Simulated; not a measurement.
# Cl4Cr2As4, a composed functional: a self-consistent calculation at fixed positions

Program: an electronic-structure code (development build), plane waves with its own PAW datasets. The cell is a known structure type with other elements put in, at an estimated volume. It was generated, and needn't be a real material.

## Input

Lengths are in Å, energies in eV and positions fractional. Keys for the starting density, mixing and convergence are left out.

```yaml
crystal:
  lattice:
    - [0.0, 0.0, 6.22458105]
    - [6.26493041, -3.34183388, 3.11229053]
    - [6.26493041, 3.34183388, -3.11229053]
  atoms:
    - { symbol: Cl, position: [0.3417, 0.0125, 0.6959] }
    - { symbol: Cl, position: [0.6583, 0.9875, 0.3041] }
    - { symbol: Cl, position: [0.1583, 0.6959, 0.0125] }
    - { symbol: Cl, position: [0.8417, 0.3041, 0.9875] }
    - { symbol: Cr, position: [0.25, 0.5, 0.5] }
    - { symbol: Cr, position: [0.75, 0.5, 0.5] }
    - { symbol: As, position: [0.3189, 0.7838, 0.4216] }
    - { symbol: As, position: [0.6811, 0.2162, 0.5784] }
    - { symbol: As, position: [0.1811, 0.4216, 0.7838] }
    - { symbol: As, position: [0.8189, 0.5784, 0.2162] }
kpoints:
  mp_grid: { grid: [4, 3, 3], shift: [0.5, 0.5, 0.5] }
magnetization:
  spin_polarized: false
scf:
  occupations: { method: methfessel_paxton, width: 0.0102 }
  lower_state_search: "off"
hamiltonian:
  pseudopotentials: { kind: paw }
  xc: { exchange: { rpbe: 0.47, pbe: 0.53 }, correlation: lyp }
basis:
  ecutwfc: 420
```

## Result

- Free energy: -30524.8128 eV per cell, -3052.4813 eV per atom (its zero depends on the PAW datasets)
- Energy extrapolated to zero smearing: -30524.8127 eV per cell
- Valence electrons: 116
- k-points at the start of the run: 12
- Spin: not polarised

Electrons near each atom are the smooth valence density's integral over a sphere (radii in Å: Cl 1.28, Cr 1.40, As 1.40). The spheres may overlap, only waves up to 11 Å⁻¹ are summed, and the values aren't ionic charges.

| Atom | Electrons |
|---|---|
| Cl 1 | 6.05 |
| Cl 2 | 6.05 |
| Cl 3 | 6.05 |
| Cl 4 | 6.05 |
| Cr 5 | 13.54 |
| Cr 6 | 13.54 |
| As 7 | 13.85 |
| As 8 | 13.85 |
| As 9 | 13.85 |
| As 10 | 13.85 |

Long-wave Fourier components of the smooth valence density, as its integral over the cell times exp(-iG·r), in electrons:

| h k l | d, Å | Re | Im |
|---|---|---|---|
| 0 1 1 | 6.265 | 33.6 | 0.00 |
| 0 0 1 | 5.897 | -34.6 | 0.00 |
| 0 1 0 | 5.897 | -34.6 | 0.00 |
| 1 1 1 | 3.684 | -24.6 | 0.00 |
| 1 -1 -1 | 3.684 | 24.6 | 0.00 |
| 1 0 -2 | 3.684 | -24.6 | 0.00 |
| 1 2 0 | 3.684 | 24.6 | 0.00 |
| 0 1 2 | 3.542 | -22.9 | 0.00 |
| 0 2 1 | 3.542 | -22.9 | 0.00 |
| 0 1 -1 | 3.342 | -13.9 | 0.00 |
| 0 2 2 | 3.132 | -28.3 | 0.00 |
| 2 1 -1 | 3.112 | 36.1 | 0.00 |
| 0 0 2 | 2.949 | 13.3 | 0.00 |
| 0 2 0 | 2.949 | 13.3 | 0.00 |

This state isn't known to be the ground state.
